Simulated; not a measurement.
# Ga2Sb4, PBE: a self-consistent calculation at fixed positions

Program: an electronic-structure code (development build), plane waves with its own PAW datasets. The cell is a known structure type with other elements put in, at an estimated volume. It was generated, and needn't be a real material.

## Input

Lengths are in Å, energies in eV and positions fractional. Keys for the starting density, mixing and convergence are left out.

```yaml
crystal:
  lattice:
    - [6.002103, 0.0, 0.0]
    - [0.0, 6.768273, 0.0]
    - [0.0, 0.0, 3.238938]
  atoms:
    - { symbol: Ga, position: [0.0, 0.0, 0.0] }
    - { symbol: Ga, position: [0.5, 0.5, 0.5] }
    - { symbol: Sb, position: [0.18045, 0.35889, 0.0] }
    - { symbol: Sb, position: [0.81955, 0.64111, 0.0] }
    - { symbol: Sb, position: [0.68045, 0.14111, 0.5] }
    - { symbol: Sb, position: [0.31955, 0.85889, 0.5] }
kpoints:
  mp_grid: { grid: [3, 3, 6], shift: [0.0, 0.5, 0.5] }
magnetization:
  spin_polarized: false
scf:
  occupations: { method: gaussian, width: 0.044 }
  lower_state_search: "off"
hamiltonian:
  pseudopotentials: { kind: paw }
  xc: pbe
basis:
  ecutwfc: 420
```

## Result

- Free energy: -33502.0361 eV per cell, -5583.6727 eV per atom (its zero depends on the PAW datasets)
- Energy extrapolated to zero smearing: -33502.0346 eV per cell
- Valence electrons: 86
- k-points at the start of the run: 12
- Spin: not polarised

Electrons near each atom are the smooth valence density's integral over a sphere (radii in Å: Ga 1.40, Sb 1.40). The spheres may overlap, only waves up to 11 Å⁻¹ are summed, and the values aren't ionic charges.

| Atom | Electrons |
|---|---|
| Ga 1 | 12.30 |
| Ga 2 | 12.30 |
| Sb 3 | 13.23 |
| Sb 4 | 13.23 |
| Sb 5 | 13.23 |
| Sb 6 | 13.23 |

Long-wave Fourier components of the smooth valence density, as its integral over the cell times exp(-iG·r), in electrons:

| h k l | d, Å | Re | Im |
|---|---|---|---|
| 1 1 0 | 4.491 | 9.31 | 0.00 |
| 1 -1 0 | 4.491 | 9.31 | 0.00 |
| 0 2 0 | 3.384 | 11.5 | 0.00 |
| 2 0 0 | 3.001 | -4.65 | 0.00 |
| 1 2 0 | 2.948 | 31.1 | 0.00 |
| 1 -2 0 | 2.948 | -31.1 | 0.00 |
| 0 1 1 | 2.922 | -4.02 | 0.00 |
| 0 1 -1 | 2.922 | -4.02 | 0.00 |
| 1 0 1 | 2.850 | 32.0 | 0.00 |
| 1 0 -1 | 2.850 | 32.0 | 0.00 |
| 2 1 0 | 2.744 | -19.6 | 0.00 |
| 2 -1 0 | 2.744 | 19.6 | 0.00 |
| 1 1 1 | 2.627 | -22.1 | 0.00 |
| 1 1 -1 | 2.627 | -22.1 | 0.00 |

This state isn't known to be the ground state.
